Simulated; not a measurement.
# TiC, PBE: a self-consistent calculation at fixed positions

Program: an electronic-structure code (development build), plane waves with its own PAW datasets. The cell matches entry 1011320 of the Crystallography Open Database, at 1.003 times its volume per atom.

## Input

Lengths are in Å, energies in eV and positions fractional. Keys for the starting density, mixing and convergence are left out.

```yaml
crystal:
  lattice:
    - [0.0, 2.302597, 2.302597]
    - [2.302597, 0.0, 2.302597]
    - [2.302597, 2.302597, 0.0]
  atoms:
    - { symbol: Ti, position: [0.0, 0.0, 0.0] }
    - { symbol: C, position: [0.5, 0.5, 0.5] }
kpoints:
  mp_grid: { grid: [7, 7, 7], shift: [0.0, 0.0, 0.0] }
magnetization:
  spin_polarized: false
scf:
  occupations: { method: fermi_dirac, width: 0.0465 }
  lower_state_search: "off"
hamiltonian:
  pseudopotentials: { kind: paw }
  xc: pbe
basis:
  ecutwfc: 420
```

## Result

- Free energy: -2751.8002 eV per cell, -1375.9001 eV per atom (its zero depends on the PAW datasets)
- Energy extrapolated to zero smearing: -2751.7986 eV per cell
- Valence electrons: 16
- k-points at the start of the run: 20
- Spin: not polarised

Electrons near each atom are the smooth valence density's integral over a sphere (radii in Å: Ti 1.40, C 1.06). The spheres may overlap, only waves up to 11 Å⁻¹ are summed, and the values aren't ionic charges.

| Atom | Electrons |
|---|---|
| Ti 1 | 10.95 |
| C 2 | 3.66 |

Long-wave Fourier components of the smooth valence density, as its integral over the cell times exp(-iG·r), in electrons:

| h k l | d, Å | Re | Im |
|---|---|---|---|
| 0 0 1 | 2.659 | 4.46 | 0.00 |
| 0 1 0 | 2.659 | 4.46 | 0.00 |
| 1 0 0 | 2.659 | 4.46 | 0.00 |
| 1 1 1 | 2.659 | 4.46 | 0.00 |
| 0 1 1 | 2.303 | 7.24 | 0.00 |
| 1 0 1 | 2.303 | 7.24 | 0.00 |
| 1 1 0 | 2.303 | 7.24 | 0.00 |
| 0 1 -1 | 1.628 | 4.08 | 0.00 |
| 1 0 -1 | 1.628 | 4.08 | 0.00 |
| 1 1 2 | 1.628 | 4.08 | 0.00 |
| 1 2 1 | 1.628 | 4.08 | 0.00 |
| 1 -1 0 | 1.628 | 4.08 | 0.00 |
| 2 1 1 | 1.628 | 4.08 | 0.00 |
| 0 1 2 | 1.389 | 2.26 | 0.00 |

This state isn't known to be the ground state.
